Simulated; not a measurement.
# Cs8Te8Mn4, a composed functional: a self-consistent calculation at fixed positions

Program: an electronic-structure code (development build), plane waves with its own PAW datasets. The cell is a slab in vacuum. It was generated, and needn't be a real material.

## Input

Lengths are in Å, energies in eV and positions fractional. Keys for the starting density, mixing and convergence are left out.

```yaml
crystal:
  lattice:
    - [9.391227, 0.0, 0.0]
    - [3.198493, -7.173203, 0.0]
    - [0.0, 0.0, 29.32552419]
  atoms:
    - { symbol: Cs, position: [0.153808, 0.271637, 0.37791575] }
    - { symbol: Cs, position: [0.763647, 0.474968, 0.59935119] }
    - { symbol: Cs, position: [0.652592, 0.848128, 0.30981342] }
    - { symbol: Cs, position: [0.324375, 0.033357, 0.52867377] }
    - { symbol: Cs, position: [0.484357, 0.593179, 0.41950103] }
    - { symbol: Cs, position: [0.115452, 0.798956, 0.6363332] }
    - { symbol: Cs, position: [0.970138, 0.706462, 0.48889091] }
    - { symbol: Cs, position: [0.592195, 0.892081, 0.71015011] }
    - { symbol: Te, position: [0.715797, 0.315571, 0.32266485] }
    - { symbol: Te, position: [0.367464, 0.523586, 0.53868429] }
    - { symbol: Te, position: [0.073852, 0.774903, 0.36737942] }
    - { symbol: Te, position: [0.690304, 0.999363, 0.58549477] }
    - { symbol: Te, position: [0.887542, 0.251489, 0.47768532] }
    - { symbol: Te, position: [0.537589, 0.442378, 0.69904065] }
    - { symbol: Te, position: [0.548471, 0.046522, 0.42485585] }
    - { symbol: Te, position: [0.188062, 0.237284, 0.65188353] }
    - { symbol: Mn, position: [0.80263, 0.118491, 0.39819242] }
    - { symbol: Mn, position: [0.455856, 0.296614, 0.62090958] }
    - { symbol: Mn, position: [0.984233, 0.004307, 0.28984989] }
    - { symbol: Mn, position: [0.634803, 0.181859, 0.51198081] }
kpoints:
  mp_grid: { grid: [2, 3, 1], shift: [0.0, 0.0, 0.0] }
magnetization:
  spin_polarized: false
scf:
  occupations: { method: fermi_dirac, width: 0.1387 }
  lower_state_search: "off"
hamiltonian:
  pseudopotentials: { kind: paw }
  xc: { exchange: r2scan, correlation: pbesol }
efield:
  axis: 3
  dipole_correction: true
  amplitude: 0.047
basis:
  ecutwfc: 500
```

## Result

- Free energy: -117238.0859 eV per cell, -5861.9043 eV per atom (its zero depends on the PAW datasets)
- Energy extrapolated to zero smearing: -117237.7188 eV per cell
- Valence electrons: 260
- k-points at the start of the run: 4
- Spin: not polarised

Electrons near each atom are the smooth valence density's integral over a sphere (radii in Å: Cs 1.40, Te 1.40, Mn 1.40). The spheres may overlap, only waves up to 11 Å⁻¹ are summed, and the values aren't ionic charges.

| Atom | Electrons |
|---|---|
| Cs 1 | 6.69 |
| Cs 2 | 6.70 |
| Cs 3 | 6.69 |
| Cs 4 | 6.70 |
| Cs 5 | 6.70 |
| Cs 6 | 6.69 |
| Cs 7 | 6.69 |
| Cs 8 | 6.68 |
| Te 9 | 14.14 |
| Te 10 | 14.14 |
| Te 11 | 14.11 |
| Te 12 | 14.24 |
| Te 13 | 14.13 |
| Te 14 | 14.08 |
| Te 15 | 14.16 |
| Te 16 | 14.07 |
| Mn 17 | 14.02 |
| Mn 18 | 13.96 |
| Mn 19 | 13.87 |
| Mn 20 | 14.05 |

Long-wave Fourier components of the smooth valence density, as its integral over the cell times exp(-iG·r), in electrons:

| h k l | d, Å | Re | Im |
|---|---|---|---|
| 0 0 1 | 29.326 | -183 | -4.67 |
| 0 0 2 | 14.663 | 32.3 | 3.17 |
| 0 0 3 | 9.775 | 49.3 | 2.60 |
| 1 0 0 | 8.577 | -25.1 | 36.6 |
| 1 0 1 | 8.232 | 44.3 | -65.3 |
| 1 0 -1 | 8.232 | -4.20 | 16.5 |
| 1 0 2 | 7.404 | -37.7 | 39.9 |
| 1 0 -2 | 7.404 | 15.3 | -30.1 |
| 0 0 4 | 7.331 | -28.3 | -5.16 |
| 0 1 0 | 7.173 | 26.3 | -53.0 |
| 1 1 0 | 7.109 | 44.3 | 48.1 |
| 0 1 1 | 6.968 | -8.44 | 12.8 |
| 0 1 -1 | 6.968 | -27.8 | 70.1 |
| 1 1 1 | 6.909 | -29.0 | -66.7 |

This state isn't known to be the ground state.
